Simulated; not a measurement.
# GdB2Co3, PBE: a self-consistent calculation at fixed positions

Program: an electronic-structure code (development build), plane waves with its own PAW datasets. The cell is strained, with displaced atoms. It was generated, and needn't be a real material.

## Input

Lengths are in Å, energies in eV and positions fractional. Keys for the starting density, mixing and convergence are left out.

```yaml
crystal:
  lattice:
    - [2.54305, 4.437091, -0.009116]
    - [-2.577243, 4.456832, -0.000924]
    - [-0.004907, -0.003472, 3.07846]
  atoms:
    - { symbol: Gd, position: [0.015775, 0.977968, 0.999846] }
    - { symbol: B, position: [0.350582, 0.339989, 0.006801] }
    - { symbol: B, position: [0.653576, 0.673821, 0.021903] }
    - { symbol: Co, position: [0.475222, 0.488104, 0.512713] }
    - { symbol: Co, position: [0.488787, 0.03577, 0.499786] }
    - { symbol: Co, position: [0.039188, 0.46058, 0.511516] }
kpoints:
  mp_grid: { grid: [4, 4, 6], shift: [0.0, 0.0, 0.5] }
magnetization:
  spin_polarized: false
scf:
  occupations: { method: fermi_dirac }
  lower_state_search: "off"
hamiltonian:
  pseudopotentials: { kind: paw }
  xc: pbe
basis:
  ecutwfc: 420
```

## Result

- Free energy: -25017.0704 eV per cell, -4169.5117 eV per atom (its zero depends on the PAW datasets)
- Energy extrapolated to zero smearing: -25016.6289 eV per cell
- Valence electrons: 75
- k-points at the start of the run: 48
- Spin: not polarised

Electrons near each atom are the smooth valence density's integral over a sphere (radii in Å: Gd 1.40, B 1.15, Co 1.39). The spheres may overlap, only waves up to 11 Å⁻¹ are summed, and the values aren't ionic charges.

| Atom | Electrons |
|---|---|
| Gd 1 | 15.99 |
| B 2 | 3.20 |
| B 3 | 2.68 |
| Co 4 | 17.38 |
| Co 5 | 17.26 |
| Co 6 | 17.18 |

Long-wave Fourier components of the smooth valence density, as its integral over the cell times exp(-iG·r), in electrons:

| h k l | d, Å | Re | Im |
|---|---|---|---|
| 0 1 0 | 4.452 | -3.11 | -6.02 |
| 1 1 0 | 4.447 | -2.97 | 6.28 |
| 1 0 0 | 4.423 | -3.75 | -8.25 |
| 0 0 1 | 3.078 | -24.6 | 1.67 |
| 1 2 0 | 2.574 | 0.32 | 5.01 |
| 1 -1 0 | 2.560 | 1.02 | 0.98 |
| 2 1 0 | 2.557 | 0.53 | -3.21 |
| 0 1 1 | 2.534 | 19.5 | 5.81 |
| 1 1 -1 | 2.534 | 20.0 | -4.10 |
| 1 0 -1 | 2.531 | 18.9 | 4.43 |
| 0 1 -1 | 2.530 | 18.8 | 9.08 |
| 1 1 1 | 2.528 | 19.4 | -3.75 |
| 1 0 1 | 2.522 | 19.7 | 4.49 |
| 0 2 0 | 2.226 | 35.4 | 4.16 |

This state isn't known to be the ground state.
